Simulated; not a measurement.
# Pr4Pt4Ga4, PBE: a self-consistent calculation at fixed positions

Program: an electronic-structure code (development build), plane waves with its own PAW datasets. The cell is a known structure type with other elements put in, then strained and with its atoms displaced. It was generated, and needn't be a real material.

## Input

Lengths are in Å, energies in eV and positions fractional. Keys for the starting density, mixing and convergence are left out.

```yaml
crystal:
  lattice:
    - [6.862519, -0.119881, 0.002676]
    - [-0.076573, 4.42806, 0.072047]
    - [0.002961, 0.124817, 7.659911]
  atoms:
    - { symbol: Pr, position: [0.991138, 0.276476, 0.70626] }
    - { symbol: Pr, position: [0.534281, 0.79105, 0.178816] }
    - { symbol: Pr, position: [0.498179, 0.292051, 0.817248] }
    - { symbol: Pr, position: [0.054621, 0.717341, 0.27184] }
    - { symbol: Pt, position: [0.209265, 0.28255, 0.090205] }
    - { symbol: Pt, position: [0.245171, 0.753593, 0.598243] }
    - { symbol: Pt, position: [0.702014, 0.276942, 0.372623] }
    - { symbol: Pt, position: [0.768499, 0.810872, 0.885925] }
    - { symbol: Ga, position: [0.328942, 0.259328, 0.40152] }
    - { symbol: Ga, position: [0.136102, 0.768857, 0.891367] }
    - { symbol: Ga, position: [0.83332, 0.227688, 0.105826] }
    - { symbol: Ga, position: [0.679437, 0.780719, 0.571277] }
kpoints:
  mp_grid: { grid: [3, 4, 3], shift: [0.0, 0.0, 0.0] }
magnetization:
  spin_polarized: false
scf:
  occupations: { method: fermi_dirac }
  lower_state_search: "off"
hamiltonian:
  pseudopotentials: { kind: paw }
  xc: pbe
basis:
  ecutwfc: 420
```

## Result

- Free energy: -92970.3056 eV per cell, -7747.5255 eV per atom (its zero depends on the PAW datasets)
- Energy extrapolated to zero smearing: -92969.5818 eV per cell
- Valence electrons: 176
- k-points at the start of the run: 19
- Spin: not polarised

Electrons near each atom are the smooth valence density's integral over a sphere (radii in Å: Pr 1.40, Pt 1.40, Ga 1.40). The spheres may overlap, only waves up to 11 Å⁻¹ are summed, and the values aren't ionic charges.

| Atom | Electrons |
|---|---|
| Pr 1 | 10.60 |
| Pr 2 | 10.63 |
| Pr 3 | 10.53 |
| Pr 4 | 10.64 |
| Pt 5 | 17.24 |
| Pt 6 | 17.13 |
| Pt 7 | 17.23 |
| Pt 8 | 17.29 |
| Ga 9 | 12.26 |
| Ga 10 | 12.49 |
| Ga 11 | 12.61 |
| Ga 12 | 12.14 |

Long-wave Fourier components of the smooth valence density, as its integral over the cell times exp(-iG·r), in electrons:

| h k l | d, Å | Re | Im |
|---|---|---|---|
| 0 0 1 | 7.657 | 4.43 | -2.16 |
| 1 0 0 | 6.859 | 4.30 | 0.45 |
| 1 0 1 | 5.113 | 15.4 | 7.12 |
| 1 0 -1 | 5.105 | 13.6 | -2.41 |
| 0 1 0 | 4.424 | 1.35 | -0.73 |
| 0 1 1 | 3.886 | -23.0 | 1.27 |
| 0 0 2 | 3.828 | 2.13 | 1.47 |
| 1 -1 0 | 3.778 | -1.68 | 4.29 |
| 0 1 -1 | 3.778 | 31.2 | -7.25 |
| 1 1 0 | 3.660 | -0.46 | 12.5 |
| 2 0 0 | 3.430 | -37.9 | -17.7 |
| 1 -1 -1 | 3.425 | 11.0 | 2.45 |
| 1 -1 1 | 3.353 | 11.7 | 13.1 |
| 1 0 2 | 3.345 | -16.1 | -9.93 |

This state isn't known to be the ground state.
